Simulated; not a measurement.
# Cu2Ti4S8, r2SCAN: a self-consistent calculation at fixed positions

Program: an electronic-structure code (development build), plane waves with its own PAW datasets. The cell matches entry 4311684 of the Crystallography Open Database, at 0.983 times its volume per atom.

## Input

Lengths are in Å, energies in eV and positions fractional. Keys for the starting density, mixing and convergence are left out.

```yaml
crystal:
  lattice:
    - [0.0, 4.97413235, 4.97413235]
    - [4.97413235, 0.0, 4.97413235]
    - [4.97413235, 4.97413235, 0.0]
  atoms:
    - { symbol: Cu, position: [0.125, 0.125, 0.125] }
    - { symbol: Cu, position: [0.875, 0.875, 0.875] }
    - { symbol: Ti, position: [0.5, 0.5, 0.5] }
    - { symbol: Ti, position: [0.0, 0.5, 0.5] }
    - { symbol: Ti, position: [0.5, 0.5, 0.0] }
    - { symbol: Ti, position: [0.5, 0.0, 0.5] }
    - { symbol: S, position: [0.25525, 0.25525, 0.25525] }
    - { symbol: S, position: [0.26575, 0.74475, 0.74475] }
    - { symbol: S, position: [0.25525, 0.25525, 0.73425] }
    - { symbol: S, position: [0.74475, 0.26575, 0.74475] }
    - { symbol: S, position: [0.73425, 0.25525, 0.25525] }
    - { symbol: S, position: [0.74475, 0.74475, 0.74475] }
    - { symbol: S, position: [0.25525, 0.73425, 0.25525] }
    - { symbol: S, position: [0.74475, 0.74475, 0.26575] }
kpoints:
  mp_grid: { grid: [3, 3, 3], shift: [0.0, 0.0, 0.0] }
magnetization:
  spin_polarized: false
scf:
  occupations: { method: fermi_dirac }
  lower_state_search: "off"
hamiltonian:
  pseudopotentials: { kind: paw }
  xc: r2scan
basis:
  ecutwfc: 500
```

## Result

- Free energy: -30545.6710 eV per cell, -2181.8336 eV per atom (its zero depends on the PAW datasets)
- Energy extrapolated to zero smearing: -30545.5550 eV per cell
- Valence electrons: 134
- k-points at the start of the run: 4
- Spin: not polarised

Electrons near each atom are the smooth valence density's integral over a sphere (radii in Å: Cu 1.40, Ti 1.40, S 1.32). The spheres may overlap, only waves up to 11 Å⁻¹ are summed, and the values aren't ionic charges.

| Atom | Electrons |
|---|---|
| Cu 1 | 18.90 |
| Cu 2 | 18.90 |
| Ti 3 | 11.04 |
| Ti 4 | 11.04 |
| Ti 5 | 11.04 |
| Ti 6 | 11.04 |
| S 7 | 5.55 |
| S 8 | 5.55 |
| S 9 | 5.55 |
| S 10 | 5.55 |
| S 11 | 5.55 |
| S 12 | 5.55 |
| S 13 | 5.55 |
| S 14 | 5.55 |

Long-wave Fourier components of the smooth valence density, as its integral over the cell times exp(-iG·r), in electrons:

| h k l | d, Å | Re | Im |
|---|---|---|---|
| 0 0 1 | 5.744 | 2.57 | 0.00 |
| 0 1 0 | 5.744 | 2.57 | 0.00 |
| 1 0 0 | 5.744 | 2.57 | 0.00 |
| 1 1 1 | 5.744 | -2.57 | 0.00 |
| 1 2 1 | 3.517 | -31.0 | 0.00 |
| 2 1 1 | 3.517 | -31.0 | 0.00 |
| 0 1 -1 | 3.517 | 31.0 | 0.00 |
| 1 0 -1 | 3.517 | 31.0 | 0.00 |
| 1 1 2 | 3.517 | -31.0 | 0.00 |
| 1 -1 0 | 3.517 | 31.0 | 0.00 |
| 0 1 2 | 2.999 | -34.6 | 0.00 |
| 0 2 1 | 2.999 | -34.6 | 0.00 |
| 1 0 2 | 2.999 | -34.6 | 0.00 |
| 1 1 -1 | 2.999 | 34.6 | 0.00 |

This state isn't known to be the ground state.
